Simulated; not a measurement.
# La2Ge2Mg2, r2SCAN: a self-consistent calculation at fixed positions

Program: an electronic-structure code (development build), plane waves with its own PAW datasets. The cell is a known structure type with other elements put in, at an estimated volume, with no exact symmetry. It was generated, and needn't be a real material.

## Input

Lengths are in Å, energies in eV and positions fractional. Keys for the starting density, mixing and convergence are left out.

```yaml
crystal:
  lattice:
    - [4.55104602, 0.00557539, 0.0025388]
    - [0.00557539, 4.41821626, -0.01350938]
    - [0.00418951, -0.0222956, 7.26338316]
  atoms:
    - { symbol: La, position: [0.751335, 0.244228, 0.497142] }
    - { symbol: La, position: [0.252939, 0.767044, 0.484776] }
    - { symbol: Ge, position: [0.232284, 0.267706, 0.760928] }
    - { symbol: Ge, position: [0.775831, 0.733506, 0.240866] }
    - { symbol: Mg, position: [0.295355, 0.265787, 0.183062] }
    - { symbol: Mg, position: [0.773941, 0.757431, 0.859558] }
kpoints:
  mp_grid: { grid: [4, 4, 3], shift: [0.5, 0.5, 0.0] }
magnetization:
  spin_polarized: false
scf:
  occupations: { method: fermi_dirac }
  lower_state_search: "off"
hamiltonian:
  pseudopotentials: { kind: paw }
  xc: r2scan
basis:
  ecutwfc: 500
```

## Result

- Free energy: -24988.3240 eV per cell, -4164.7207 eV per atom (its zero depends on the PAW datasets)
- Energy extrapolated to zero smearing: -24988.2611 eV per cell
- Valence electrons: 70
- k-points at the start of the run: 24
- Spin: not polarised

Electrons near each atom are the smooth valence density's integral over a sphere (radii in Å: La 1.40, Ge 1.40, Mg 1.40). The spheres may overlap, only waves up to 11 Å⁻¹ are summed, and the values aren't ionic charges.

| Atom | Electrons |
|---|---|
| La 1 | 8.51 |
| La 2 | 8.53 |
| Ge 3 | 12.99 |
| Ge 4 | 13.15 |
| Mg 5 | 8.86 |
| Mg 6 | 8.73 |

Long-wave Fourier components of the smooth valence density, as its integral over the cell times exp(-iG·r), in electrons:

| h k l | d, Å | Re | Im |
|---|---|---|---|
| 0 0 1 | 7.263 | -6.82 | -2.35 |
| 1 0 0 | 4.551 | 2.07 | 0.14 |
| 0 1 0 | 4.418 | -1.98 | -0.01 |
| 1 0 1 | 3.858 | 8.74 | 4.11 |
| 1 0 -1 | 3.854 | -8.54 | -0.65 |
| 0 1 -1 | 3.785 | -10.2 | 0.89 |
| 0 1 1 | 3.764 | 8.10 | 2.58 |
| 0 0 2 | 3.632 | -17.4 | 3.33 |
| 1 1 0 | 3.174 | -25.1 | 4.30 |
| 1 -1 0 | 3.166 | 25.0 | -2.71 |
| 1 1 -1 | 2.912 | -17.4 | 2.07 |
| 1 -1 1 | 2.908 | 10.5 | -1.24 |
| 1 1 1 | 2.905 | -13.6 | 2.53 |
| 1 -1 -1 | 2.897 | 20.9 | -0.37 |

This state isn't known to be the ground state.
